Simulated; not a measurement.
# O2B2TeCl, PBE: a self-consistent calculation at fixed positions

Program: an electronic-structure code (development build), plane waves with its own PAW datasets. The cell is a crystal's, with a point defect. It was generated, and needn't be a real material.

## Input

Lengths are in Å, energies in eV and positions fractional. Keys for the starting density, mixing and convergence are left out.

```yaml
crystal:
  lattice:
    - [3.248156, 0.034329, -0.067293]
    - [0.034329, 3.153351, -0.071416]
    - [-0.178408, -0.189339, 8.337573]
  atoms:
    - { symbol: O, position: [0.028699, 0.565275, 0.256203] }
    - { symbol: O, position: [0.510397, 0.000258, 0.766815] }
    - { symbol: B, position: [0.996749, 0.067659, 0.996489] }
    - { symbol: B, position: [0.582274, 0.46586, 0.004356] }
    - { symbol: Te, position: [0.072907, 0.560623, 0.640376] }
    - { symbol: Cl, position: [0.439013, 0.930483, 0.356611] }
kpoints:
  mp_grid: { grid: [6, 6, 2], shift: [0.0, 0.0, 0.0] }
magnetization:
  spin_polarized: true
scf:
  occupations: { method: methfessel_paxton, width: 0.1083 }
hamiltonian:
  pseudopotentials: { kind: paw }
  xc: pbe
total_charge: 1
basis:
  ecutwfc: 420
```

## Result

- Free energy: -9500.9319 eV per cell, -1583.4887 eV per atom (its zero depends on the PAW datasets)
- Energy extrapolated to zero smearing: -9500.9314 eV per cell
- Valence electrons: 40
- k-points at the start of the run: 40
- Spin: collinear, with every site's spin moment under 0.01 μB

Electrons near each atom are the smooth valence density's integral over a sphere (radii in Å: O 0.95, B 1.15, Te 1.40, Cl 1.28). The spheres may overlap, only waves up to 11 Å⁻¹ are summed, and the values aren't ionic charges.

| Atom | Electrons |
|---|---|
| O 1 | 5.27 |
| O 2 | 5.41 |
| B 3 | 2.12 |
| B 4 | 2.12 |
| Te 5 | 13.66 |
| Cl 6 | 5.95 |

Long-wave Fourier components of the smooth valence density, as its integral over the cell times exp(-iG·r), in electrons:

| h k l | d, Å | Re | Im |
|---|---|---|---|
| 0 0 1 | 8.326 | -7.53 | 6.23 |
| 0 0 2 | 4.163 | -9.61 | -5.30 |
| 1 0 0 | 3.245 | 5.44 | -5.52 |
| 0 1 0 | 3.150 | -5.32 | 5.96 |
| 1 0 -1 | 3.067 | -4.96 | 3.81 |
| 0 1 -1 | 2.991 | 3.92 | -3.29 |
| 1 0 1 | 2.982 | -2.64 | 4.33 |
| 0 1 1 | 2.904 | 4.15 | -4.30 |
| 0 0 3 | 2.775 | 11.6 | 2.94 |
| 1 0 -2 | 2.612 | 1.88 | 11.8 |
| 0 1 -2 | 2.568 | -1.26 | -13.0 |
| 1 0 2 | 2.510 | -3.15 | -7.90 |
| 0 1 2 | 2.460 | 2.23 | 6.91 |
| 1 1 0 | 2.284 | -11.5 | 5.50 |

This state isn't known to be the ground state.
